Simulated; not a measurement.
# Lu2Si2Au2, LDA with spin-orbit coupling: a self-consistent calculation at fixed positions

Program: an electronic-structure code (development build), plane waves with its own PAW datasets. The cell is strained, with displaced atoms. It was generated, and needn't be a real material.

## Input

Lengths are in Å, energies in eV and positions fractional. Keys for the starting density, mixing and convergence are left out.

```yaml
crystal:
  lattice:
    - [2.080843, 3.595562, -0.025618]
    - [-2.087965, 3.599674, -0.038338]
    - [0.021317, -0.061882, 7.023936]
  atoms:
    - { symbol: Lu, position: [0.972244, 0.998104, 0.002314] }
    - { symbol: Lu, position: [0.951781, 0.039718, 0.411602] }
    - { symbol: Si, position: [0.365058, 0.318134, 0.294979] }
    - { symbol: Si, position: [0.331014, 0.447658, 0.707374] }
    - { symbol: Au, position: [0.630615, 0.738143, 0.259621] }
    - { symbol: Au, position: [0.610414, 0.657107, 0.817632] }
kpoints:
  mp_grid: { grid: [5, 5, 3], shift: [0.0, 0.0, 0.0] }
magnetization:
  noncollinear: true
  spin_orbit: true
scf:
  occupations: { method: fermi_dirac }
hamiltonian:
  pseudopotentials: { kind: paw_fr }
  xc: lda
basis:
  ecutwfc: 420
```

## Result

- Free energy: -56036.2158 eV per cell, -9339.3693 eV per atom (its zero depends on the PAW datasets)
- Energy extrapolated to zero smearing: -56036.1719 eV per cell
- Valence electrons: 96
- k-points at the start of the run: 38
- Spin: spinor wavefunctions, with every site's spin moment under 0.01 μB

Electrons near each atom are the smooth valence density's integral over a sphere (radii in Å: Lu 1.40, Si 1.40, Au 1.40). The spheres may overlap, only waves up to 11 Å⁻¹ are summed, and the values aren't ionic charges.

| Atom | Electrons |
|---|---|
| Lu 1 | 23.18 |
| Lu 2 | 23.62 |
| Si 3 | 4.44 |
| Si 4 | 4.50 |
| Au 5 | 18.59 |
| Au 6 | 18.48 |

Long-wave Fourier components of the smooth valence density, as the integral over the cell of the density times exp(-iG·r), in electrons:

| h k l | d, Å | Re | Im |
|---|---|---|---|
| 0 0 1 | 7.023 | 7.76 | -13.9 |
| 0 1 0 | 3.610 | 26.7 | 18.1 |
| 1 0 0 | 3.604 | 15.3 | 24.7 |
| 1 1 0 | 3.597 | 26.6 | -15.5 |
| 0 0 2 | 3.511 | 2.49 | 27.9 |
| 0 1 -1 | 3.229 | 1.07 | 23.5 |
| 1 1 -1 | 3.225 | -0.21 | -0.99 |
| 1 0 -1 | 3.211 | -4.76 | 11.1 |
| 1 0 1 | 3.202 | 5.02 | -7.48 |
| 0 1 1 | 3.192 | 0.63 | -7.51 |
| 1 1 1 | 3.179 | 5.14 | -4.48 |
| 1 1 -2 | 2.535 | 21.7 | 4.17 |
| 0 1 -2 | 2.535 | 30.5 | -24.8 |
| 1 0 -2 | 2.520 | 43.1 | -11.8 |

This state isn't known to be the ground state.
